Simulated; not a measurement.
# Mo2Rh6, r2SCAN: a self-consistent calculation at fixed positions

Program: an electronic-structure code (development build), plane waves with its own PAW datasets. The cell is a known structure type with other elements put in, at an estimated volume. It was generated, and needn't be a real material.

## Input

Lengths are in Å, energies in eV and positions fractional. Keys for the starting density, mixing and convergence are left out.

```yaml
crystal:
  lattice:
    - [5.440369, 0.0, 0.0]
    - [-2.720184, 4.711501, 0.0]
    - [0.0, 0.0, 4.339924]
  atoms:
    - { symbol: Mo, position: [0.3333, 0.6667, 0.25] }
    - { symbol: Mo, position: [0.6666, 0.3333, 0.75] }
    - { symbol: Rh, position: [0.833, 0.666, 0.25] }
    - { symbol: Rh, position: [0.167, 0.833, 0.75] }
    - { symbol: Rh, position: [0.334, 0.167, 0.25] }
    - { symbol: Rh, position: [0.167, 0.334, 0.75] }
    - { symbol: Rh, position: [0.833, 0.167, 0.25] }
    - { symbol: Rh, position: [0.666, 0.833, 0.75] }
kpoints:
  mp_grid: { grid: [4, 4, 4], shift: [0.0, 0.0, 0.0] }
magnetization:
  spin_polarized: false
scf:
  occupations: { method: fermi_dirac }
  lower_state_search: "off"
hamiltonian:
  pseudopotentials: { kind: paw }
  xc: r2scan
basis:
  ecutwfc: 500
```

## Result

- Free energy: -48429.0666 eV per cell, -6053.6333 eV per atom (its zero depends on the PAW datasets)
- Energy extrapolated to zero smearing: -48428.9677 eV per cell
- Valence electrons: 130
- k-points at the start of the run: 21
- Spin: not polarised

Electrons near each atom are the smooth valence density's integral over a sphere (radii in Å: Mo 1.40, Rh 1.40). The spheres may overlap, only waves up to 11 Å⁻¹ are summed, and the values aren't ionic charges.

| Atom | Electrons |
|---|---|
| Mo 1 | 12.76 |
| Mo 2 | 12.76 |
| Rh 3 | 16.57 |
| Rh 4 | 16.57 |
| Rh 5 | 16.57 |
| Rh 6 | 16.57 |
| Rh 7 | 16.57 |
| Rh 8 | 16.57 |

Long-wave Fourier components of the smooth valence density, as the integral over the cell of the density times exp(-iG·r), in electrons:

| h k l | d, Å | Re | Im |
|---|---|---|---|
| 0 1 0 | 4.712 | 2.98 | 0.00 |
| 1 0 0 | 4.712 | 2.97 | 0.00 |
| 1 -1 0 | 4.712 | 2.97 | 0.00 |
| 0 1 1 | 3.192 | -5.49 | 0.00 |
| 0 1 -1 | 3.192 | 5.49 | 0.00 |
| 1 0 1 | 3.192 | 5.49 | 0.00 |
| 1 0 -1 | 3.192 | -5.49 | 0.00 |
| 1 -1 1 | 3.192 | -5.49 | 0.00 |
| 1 -1 -1 | 3.192 | 5.49 | 0.00 |
| 1 -2 0 | 2.720 | -5.86 | 0.00 |
| 1 1 0 | 2.720 | -5.86 | 0.00 |
| 2 -1 0 | 2.720 | -5.86 | 0.01 |
| 0 2 0 | 2.356 | -30.6 | 0.00 |
| 2 0 0 | 2.356 | -30.6 | 0.00 |

This state isn't known to be the ground state.
